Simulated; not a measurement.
# Mo2InO8Rb, PBE with spin-orbit coupling: a self-consistent calculation at fixed positions

Program: an electronic-structure code (development build), plane waves with its own PAW datasets. The cell is strained, with displaced atoms. It was generated, and needn't be a real material.

## Input

Lengths are in Å, energies in eV and positions fractional. Keys for the starting density, mixing and convergence are left out.

```yaml
crystal:
  lattice:
    - [5.962765, -0.072835, 0.231964]
    - [-3.044459, 5.109198, -0.008794]
    - [0.303982, 0.162196, 7.537064]
  atoms:
    - { symbol: Mo, position: [0.347902, 0.688118, 0.245096] }
    - { symbol: Mo, position: [0.693503, 0.370069, 0.758857] }
    - { symbol: In, position: [0.978973, 0.958311, 0.988115] }
    - { symbol: O, position: [0.313946, 0.624748, 0.515789] }
    - { symbol: O, position: [0.630357, 0.299111, 0.505023] }
    - { symbol: Rb, position: [0.024522, 0.999389, 0.465096] }
    - { symbol: O, position: [0.134734, 0.309606, 0.159097] }
    - { symbol: O, position: [0.721085, 0.875916, 0.172017] }
    - { symbol: O, position: [0.211318, 0.892171, 0.142896] }
    - { symbol: O, position: [0.343226, 0.142188, 0.822525] }
    - { symbol: O, position: [0.86459, 0.708085, 0.841906] }
    - { symbol: O, position: [0.835285, 0.144273, 0.840914] }
kpoints:
  mp_grid: { grid: [4, 4, 3], shift: [0.0, 0.0, 0.5] }
magnetization:
  noncollinear: true
  spin_orbit: true
scf:
  occupations: { method: fermi_dirac, width: 0.0373 }
hamiltonian:
  pseudopotentials: { kind: paw_fr }
  xc: pbe
basis:
  ecutwfc: 420
```

## Result

- Free energy: -23316.7322 eV per cell, -1943.0610 eV per atom (its zero depends on the PAW datasets)
- Energy extrapolated to zero smearing: -23316.7322 eV per cell
- Valence electrons: 98
- k-points at the start of the run: 26
- Spin: spinor wavefunctions, with every site's spin moment under 0.01 μB

Electrons near each atom are the smooth valence density's integral over a sphere (radii in Å: Mo 1.40, In 1.40, O 0.95, Rb 1.40). The spheres may overlap, only waves up to 11 Å⁻¹ are summed, and the values aren't ionic charges.

| Atom | Electrons |
|---|---|
| Mo 1 | 12.60 |
| Mo 2 | 13.09 |
| In 3 | 12.75 |
| O 4 | 5.40 |
| O 5 | 5.46 |
| Rb 6 | 7.48 |
| O 7 | 5.51 |
| O 8 | 5.74 |
| O 9 | 5.62 |
| O 10 | 5.67 |
| O 11 | 5.93 |
| O 12 | 5.57 |

Long-wave Fourier components of the smooth valence density, as its integral over the cell times exp(-iG·r), in electrons:

| h k l | d, Å | Re | Im |
|---|---|---|---|
| 0 0 1 | 7.514 | 11.7 | 0.36 |
| 1 -1 0 | 5.191 | 7.30 | -2.77 |
| 1 0 0 | 5.069 | 8.12 | 0.83 |
| 0 1 0 | 5.068 | 11.1 | 2.18 |
| 1 0 1 | 4.390 | -10.0 | 4.01 |
| 1 -1 1 | 4.369 | 35.2 | -1.74 |
| 0 1 1 | 4.290 | 34.4 | -0.79 |
| 1 -1 -1 | 4.180 | -14.1 | -0.50 |
| 0 1 -1 | 4.118 | -6.26 | 7.61 |
| 1 0 -1 | 4.037 | 35.3 | 2.27 |
| 0 0 2 | 3.757 | -7.74 | 2.22 |
| 1 0 2 | 3.158 | 3.04 | 1.27 |
| 1 -1 2 | 3.114 | 20.1 | 1.61 |
| 0 1 2 | 3.084 | 15.1 | 2.71 |

This state isn't known to be the ground state.
